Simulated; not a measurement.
# CuS2Fe2O2, r2SCAN: a self-consistent calculation at fixed positions

Program: an electronic-structure code (development build), plane waves with its own PAW datasets. The cell is a crystal's, with a point defect. It was generated, and needn't be a real material.

## Input

Lengths are in Å, energies in eV and positions fractional. Keys for the starting density, mixing and convergence are left out.

```yaml
crystal:
  lattice:
    - [3.839852, 0.04473, -0.014688]
    - [0.04473, 3.679662, -0.019074]
    - [-0.033223, -0.043144, 8.341864]
  atoms:
    - { symbol: Cu, position: [0.748728, 0.240641, 0.502452] }
    - { symbol: S, position: [0.230732, 0.289838, 0.356296] }
    - { symbol: S, position: [0.731838, 0.751788, 0.655047] }
    - { symbol: Fe, position: [0.208289, 0.750209, 0.011414] }
    - { symbol: Fe, position: [0.712187, 0.284374, 0.044981] }
    - { symbol: O, position: [0.229822, 0.256278, 0.914876] }
    - { symbol: O, position: [0.742306, 0.745082, 0.089608] }
kpoints:
  mp_grid: { grid: [5, 5, 2], shift: [0.5, 0.0, 0.5] }
magnetization:
  spin_polarized: false
scf:
  occupations: { method: fermi_dirac, width: 0.018 }
  lower_state_search: "off"
hamiltonian:
  pseudopotentials: { kind: paw }
  xc: r2scan
basis:
  ecutwfc: 500
```

## Result

- Free energy: -18545.0013 eV per cell, -2649.2859 eV per atom (its zero depends on the PAW datasets)
- Energy extrapolated to zero smearing: -18544.9954 eV per cell
- Valence electrons: 75
- k-points at the start of the run: 25
- Spin: not polarised

Electrons near each atom are the smooth valence density's integral over a sphere (radii in Å: Cu 1.40, S 1.32, Fe 1.40, O 0.95). The spheres may overlap, only waves up to 11 Å⁻¹ are summed, and the values aren't ionic charges.

| Atom | Electrons |
|---|---|
| Cu 1 | 18.77 |
| S 2 | 5.13 |
| S 3 | 5.13 |
| Fe 4 | 15.84 |
| Fe 5 | 16.07 |
| O 6 | 5.54 |
| O 7 | 5.74 |

Long-wave Fourier components of the smooth valence density, as its integral over the cell times exp(-iG·r), in electrons:

| h k l | d, Å | Re | Im |
|---|---|---|---|
| 0 0 1 | 8.341 | 14.8 | -4.89 |
| 0 0 2 | 4.171 | 42.5 | -9.30 |
| 1 0 0 | 3.839 | 0.61 | 15.9 |
| 0 1 0 | 3.679 | -2.92 | -15.2 |
| 1 0 -1 | 3.498 | -1.29 | -16.0 |
| 1 0 1 | 3.477 | 2.92 | -15.1 |
| 0 1 -1 | 3.379 | -1.18 | 14.5 |
| 0 1 1 | 3.353 | -5.26 | 17.2 |
| 1 0 -2 | 2.835 | -15.8 | 9.97 |
| 1 0 2 | 2.814 | 17.1 | 14.3 |
| 0 0 3 | 2.780 | 7.34 | -10.2 |
| 0 1 -2 | 2.773 | -8.18 | -13.3 |
| 0 1 2 | 2.745 | 5.72 | -11.9 |
| 1 1 0 | 2.688 | 22.4 | 3.28 |

This state isn't known to be the ground state.
